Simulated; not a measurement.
# TeCu, r2SCAN with spin-orbit coupling: a self-consistent calculation at fixed positions

Program: an electronic-structure code (development build), plane waves with its own PAW datasets. The cell is a known structure type with other elements put in, then strained and with its atoms displaced. It was generated, and needn't be a real material.

## Input

Lengths are in Å, energies in eV and positions fractional. Keys for the starting density, mixing and convergence are left out.

```yaml
crystal:
  lattice:
    - [-0.035818, 2.901297, 2.907816]
    - [2.89751, -0.042667, 2.914665]
    - [2.858651, 2.869286, -0.003807]
  atoms:
    - { symbol: Te, position: [0.28839, 0.241212, 0.25219] }
    - { symbol: Cu, position: [0.028323, 0.981484, 0.975741] }
kpoints:
  mp_grid: { grid: [5, 5, 5], shift: [0.5, 0.0, 0.5] }
magnetization:
  noncollinear: true
  spin_orbit: true
scf:
  occupations: { method: gaussian, width: 0.0321 }
hamiltonian:
  pseudopotentials: { kind: paw_fr }
  xc: r2scan
basis:
  ecutwfc: 500
```

## Result

- Free energy: -13613.0208 eV per cell, -6806.5104 eV per atom (its zero depends on the PAW datasets)
- Energy extrapolated to zero smearing: -13613.0206 eV per cell
- Valence electrons: 35
- k-points at the start of the run: 63
- Spin: spinor wavefunctions, with every site's spin moment under 0.01 μB

Electrons near each atom are the smooth valence density's integral over a sphere (radii in Å: Te 1.40, Cu 1.40). The spheres may overlap, only waves up to 11 Å⁻¹ are summed, and the values aren't ionic charges.

| Atom | Electrons |
|---|---|
| Te 1 | 14.24 |
| Cu 2 | 18.68 |

Long-wave Fourier components of the smooth valence density, as its integral over the cell times exp(-iG·r), in electrons:

| h k l | d, Å | Re | Im |
|---|---|---|---|
| 0 1 0 | 3.389 | 15.8 | -8.52 |
| 1 0 0 | 3.378 | 12.6 | -12.7 |
| 0 0 1 | 3.329 | 14.9 | -7.85 |
| 1 1 1 | 3.323 | 17.1 | 11.4 |
| 1 1 0 | 2.913 | 5.36 | 0.79 |
| 1 0 1 | 2.906 | 5.51 | 1.94 |
| 0 1 1 | 2.895 | 4.73 | 3.43 |
| 1 -1 0 | 2.078 | 17.2 | -5.23 |
| 0 1 -1 | 2.061 | 17.8 | 0.00 |
| 1 2 1 | 2.055 | 17.5 | 1.50 |
| 2 1 1 | 2.054 | 17.2 | -3.66 |
| 1 0 -1 | 2.053 | 17.0 | -5.17 |
| 1 1 2 | 2.025 | 17.1 | 1.49 |
| 1 -1 1 | 1.766 | 8.57 | -6.16 |

This state isn't known to be the ground state.
